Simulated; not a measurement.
# BaAlSiH, a composed functional: a self-consistent calculation at fixed positions

Program: an electronic-structure code (development build), plane waves with its own PAW datasets. The cell is a known structure type with other elements put in, at an estimated volume. It was generated, and needn't be a real material.

## Input

Lengths are in Å, energies in eV and positions fractional. Keys for the starting density, mixing and convergence are left out.

```yaml
crystal:
  lattice:
    - [2.150626, 3.724992, 0.0]
    - [-2.150626, 3.724992, 0.0]
    - [0.0, 0.0, 5.163732]
  atoms:
    - { symbol: Ba, position: [0.0, 0.0, 0.0] }
    - { symbol: Al, position: [0.66667, 0.66666, 0.5395] }
    - { symbol: Si, position: [0.33333, 0.33334, 0.4551] }
    - { symbol: H, position: [0.66667, 0.66666, 0.8703] }
kpoints:
  mp_grid: { grid: [5, 5, 4], shift: [0.0, 0.0, 0.5] }
magnetization:
  spin_polarized: false
scf:
  occupations: { method: cold, width: 0.0352 }
  lower_state_search: "off"
hamiltonian:
  pseudopotentials: { kind: paw }
  xc: { exchange: r2scan, correlation: pbe }
basis:
  ecutwfc: 500
```

## Result

- Free energy: -7161.9044 eV per cell, -1790.4761 eV per atom (its zero depends on the PAW datasets)
- Energy extrapolated to zero smearing: -7161.9044 eV per cell
- Valence electrons: 18
- k-points at the start of the run: 14
- Spin: not polarised

Electrons near each atom are the smooth valence density's integral over a sphere (radii in Å: Ba 1.40, Al 1.40, Si 1.40, H 0.66). The spheres may overlap, only waves up to 11 Å⁻¹ are summed, and the values aren't ionic charges.

| Atom | Electrons |
|---|---|
| Ba 1 | 7.39 |
| Al 2 | 2.21 |
| Si 3 | 3.36 |
| H 4 | 0.72 |

Long-wave Fourier components of the smooth valence density, as its integral over the cell times exp(-iG·r), in electrons:

| h k l | d, Å | Re | Im |
|---|---|---|---|
| 0 0 1 | 5.164 | 2.95 | 0.33 |
| 0 1 0 | 3.725 | 2.87 | -0.06 |
| 1 1 0 | 3.725 | 2.87 | 0.06 |
| 1 0 0 | 3.725 | 2.87 | -0.06 |
| 0 1 1 | 3.021 | 3.08 | 0.79 |
| 0 1 -1 | 3.021 | 4.88 | 1.17 |
| 1 0 1 | 3.021 | 3.08 | 0.79 |
| 1 0 -1 | 3.021 | 4.88 | 1.17 |
| 1 1 1 | 3.021 | 4.88 | -1.17 |
| 1 1 -1 | 3.021 | 3.08 | -0.79 |
| 0 0 2 | 2.582 | 3.00 | 0.92 |
| 1 2 0 | 2.151 | 1.87 | 0.00 |
| 1 -1 0 | 2.151 | 1.87 | 0.00 |
| 2 1 0 | 2.151 | 1.87 | 0.00 |

This state isn't known to be the ground state.
